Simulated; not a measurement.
# Sr2Cu4O8, PBE +U: a self-consistent calculation at fixed positions

Program: an electronic-structure code (development build), plane waves with its own PAW datasets. The cell is a known structure type with other elements put in, at an estimated volume. It was generated, and needn't be a real material.

## Input

Lengths are in Å, energies in eV and positions fractional. Keys for the starting density, mixing and convergence are left out.

```yaml
crystal:
  lattice:
    - [0.0, 4.41850669, 4.41850669]
    - [4.41850669, 0.0, 4.41850669]
    - [4.41850669, 4.41850669, 0.0]
  atoms:
    - { symbol: Sr, position: [0.0, 0.0, 0.0] }
    - { symbol: Sr, position: [0.25, 0.25, 0.25] }
    - { symbol: Cu, position: [0.625, 0.625, 0.625] }
    - { symbol: Cu, position: [0.125, 0.625, 0.625] }
    - { symbol: Cu, position: [0.625, 0.625, 0.125] }
    - { symbol: Cu, position: [0.625, 0.125, 0.625] }
    - { symbol: O, position: [0.388, 0.388, 0.388] }
    - { symbol: O, position: [0.414, 0.862, 0.862] }
    - { symbol: O, position: [0.388, 0.388, 0.836] }
    - { symbol: O, position: [0.862, 0.414, 0.862] }
    - { symbol: O, position: [0.836, 0.388, 0.388] }
    - { symbol: O, position: [0.862, 0.862, 0.862] }
    - { symbol: O, position: [0.388, 0.836, 0.388] }
    - { symbol: O, position: [0.862, 0.862, 0.414] }
kpoints:
  mp_grid: { grid: [4, 4, 4], shift: [0.0, 0.0, 0.0] }
magnetization:
  spin_polarized: true
scf:
  occupations: { method: fermi_dirac }
hamiltonian:
  pseudopotentials: { kind: paw }
  xc: pbe
  hubbard:
    projectors: all-electron-ortho-atomic
    sites: [{ species: Cu, l: d, u_eff: 1.65 }]
basis:
  ecutwfc: 420
```

## Result

- Free energy: -38118.4130 eV per cell, -2722.7438 eV per atom (its zero depends on the PAW datasets)
- Energy extrapolated to zero smearing: -38118.3820 eV per cell
- Valence electrons: 144
- k-points at the start of the run: 8
- Spin: collinear
- Total spin moment of the cell: about 7.9 μB

Electrons near each atom are the smooth valence density's integral over a sphere (radii in Å: Sr 1.40, Cu 1.40, O 0.95). The spheres may overlap, only waves up to 11 Å⁻¹ are summed, and the values aren't ionic charges. The spin moments are the program's own, from other spheres that don't overlap.

| Atom | Electrons | Spin moment, μB |
|---|---|---|
| Sr 1 | 8.73 | 0.05 |
| Sr 2 | 8.73 | 0.05 |
| Cu 3 | 18.69 | 0.83 |
| Cu 4 | 18.69 | 0.83 |
| Cu 5 | 18.69 | 0.83 |
| Cu 6 | 18.69 | 0.83 |
| O 7 | 5.61 | 0.52 |
| O 8 | 5.61 | 0.52 |
| O 9 | 5.61 | 0.52 |
| O 10 | 5.61 | 0.52 |
| O 11 | 5.61 | 0.52 |
| O 12 | 5.61 | 0.52 |
| O 13 | 5.61 | 0.52 |
| O 14 | 5.61 | 0.52 |

Long-wave Fourier components of the smooth valence density, as its integral over the cell times exp(-iG·r), in electrons:

| h k l | d, Å | Re | Im |
|---|---|---|---|
| 0 0 1 | 5.102 | -20.4 | 20.4 |
| 0 1 0 | 5.102 | -20.4 | 20.4 |
| 1 0 0 | 5.102 | -20.4 | 20.4 |
| 1 1 1 | 5.102 | -20.4 | -20.4 |
| 0 1 -1 | 3.124 | 10.9 | 0.00 |
| 1 0 -1 | 3.124 | 10.9 | 0.00 |
| 1 1 2 | 3.124 | 10.9 | 0.00 |
| 1 2 1 | 3.124 | 10.9 | 0.00 |
| 1 -1 0 | 3.124 | 10.9 | 0.00 |
| 2 1 1 | 3.124 | 10.9 | 0.00 |
| 0 1 2 | 2.664 | 22.4 | 22.4 |
| 0 2 1 | 2.664 | 22.4 | 22.4 |
| 1 0 2 | 2.664 | 22.4 | 22.4 |
| 1 1 -1 | 2.664 | 22.4 | -22.4 |

This state isn't known to be the ground state.
